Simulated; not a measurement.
# Se8Li6Co, r2SCAN: a self-consistent calculation at fixed positions

Program: an electronic-structure code (development build), plane waves with its own PAW datasets. The cell is a known structure type with other elements put in, at an estimated volume. It was generated, and needn't be a real material.

## Input

Lengths are in Å, energies in eV and positions fractional. Keys for the starting density, mixing and convergence are left out.

```yaml
crystal:
  lattice:
    - [0.0, 5.1011277, 5.1011277]
    - [5.1011277, 0.0, 5.1011277]
    - [5.1011277, 5.1011277, 0.0]
  atoms:
    - { symbol: Se, position: [0.757, 0.243, 0.243] }
    - { symbol: Se, position: [0.243, 0.757, 0.243] }
    - { symbol: Se, position: [0.243, 0.757, 0.757] }
    - { symbol: Se, position: [0.757, 0.243, 0.757] }
    - { symbol: Se, position: [0.243, 0.243, 0.757] }
    - { symbol: Se, position: [0.757, 0.757, 0.243] }
    - { symbol: Se, position: [0.25, 0.25, 0.25] }
    - { symbol: Se, position: [0.75, 0.75, 0.75] }
    - { symbol: Li, position: [0.5, 0.0, 0.0] }
    - { symbol: Li, position: [0.5, 0.0, 0.5] }
    - { symbol: Li, position: [0.0, 0.5, 0.5] }
    - { symbol: Li, position: [0.0, 0.5, 0.0] }
    - { symbol: Li, position: [0.5, 0.5, 0.0] }
    - { symbol: Li, position: [0.0, 0.0, 0.5] }
    - { symbol: Co, position: [0.0, 0.0, 0.0] }
kpoints:
  mp_grid: { grid: [3, 3, 3], shift: [0.0, 0.0, 0.0] }
magnetization:
  spin_polarized: false
scf:
  occupations: { method: fermi_dirac, width: 0.0209 }
  lower_state_search: "off"
hamiltonian:
  pseudopotentials: { kind: paw }
  xc: r2scan
basis:
  ecutwfc: 500
```

## Result

- Free energy: -50195.8740 eV per cell, -3346.3916 eV per atom (its zero depends on the PAW datasets)
- Energy extrapolated to zero smearing: -50195.8714 eV per cell
- Valence electrons: 163
- k-points at the start of the run: 4
- Spin: not polarised

Electrons near each atom are the smooth valence density's integral over a sphere (radii in Å: Se 1.40, Li 1.40, Co 1.39). The spheres may overlap, only waves up to 11 Å⁻¹ are summed, and the values aren't ionic charges.

| Atom | Electrons |
|---|---|
| Se 1 | 14.89 |
| Se 2 | 14.89 |
| Se 3 | 14.89 |
| Se 4 | 14.89 |
| Se 5 | 14.89 |
| Se 6 | 14.89 |
| Se 7 | 14.88 |
| Se 8 | 14.88 |
| Li 9 | 3.01 |
| Li 10 | 3.01 |
| Li 11 | 3.01 |
| Li 12 | 3.01 |
| Li 13 | 3.01 |
| Li 14 | 3.01 |
| Co 15 | 16.62 |

Long-wave Fourier components of the smooth valence density, as its integral over the cell times exp(-iG·r), in electrons:

| h k l | d, Å | Re | Im |
|---|---|---|---|
| 0 0 1 | 5.890 | 19.3 | 0.00 |
| 0 1 0 | 5.890 | 19.3 | 0.00 |
| 1 0 0 | 5.890 | 19.3 | 0.00 |
| 1 1 1 | 5.890 | 19.3 | 0.00 |
| 0 1 1 | 5.101 | 10.4 | 0.00 |
| 1 0 1 | 5.101 | 10.4 | 0.00 |
| 1 1 0 | 5.101 | 10.4 | 0.00 |
| 0 1 -1 | 3.607 | 9.64 | 0.00 |
| 1 0 -1 | 3.607 | 9.64 | 0.00 |
| 1 1 2 | 3.607 | 9.64 | 0.00 |
| 1 -1 0 | 3.607 | 9.64 | 0.00 |
| 1 2 1 | 3.607 | 9.64 | 0.00 |
| 2 1 1 | 3.607 | 9.64 | 0.00 |
| 0 1 2 | 3.076 | 11.7 | 0.00 |

This state isn't known to be the ground state.
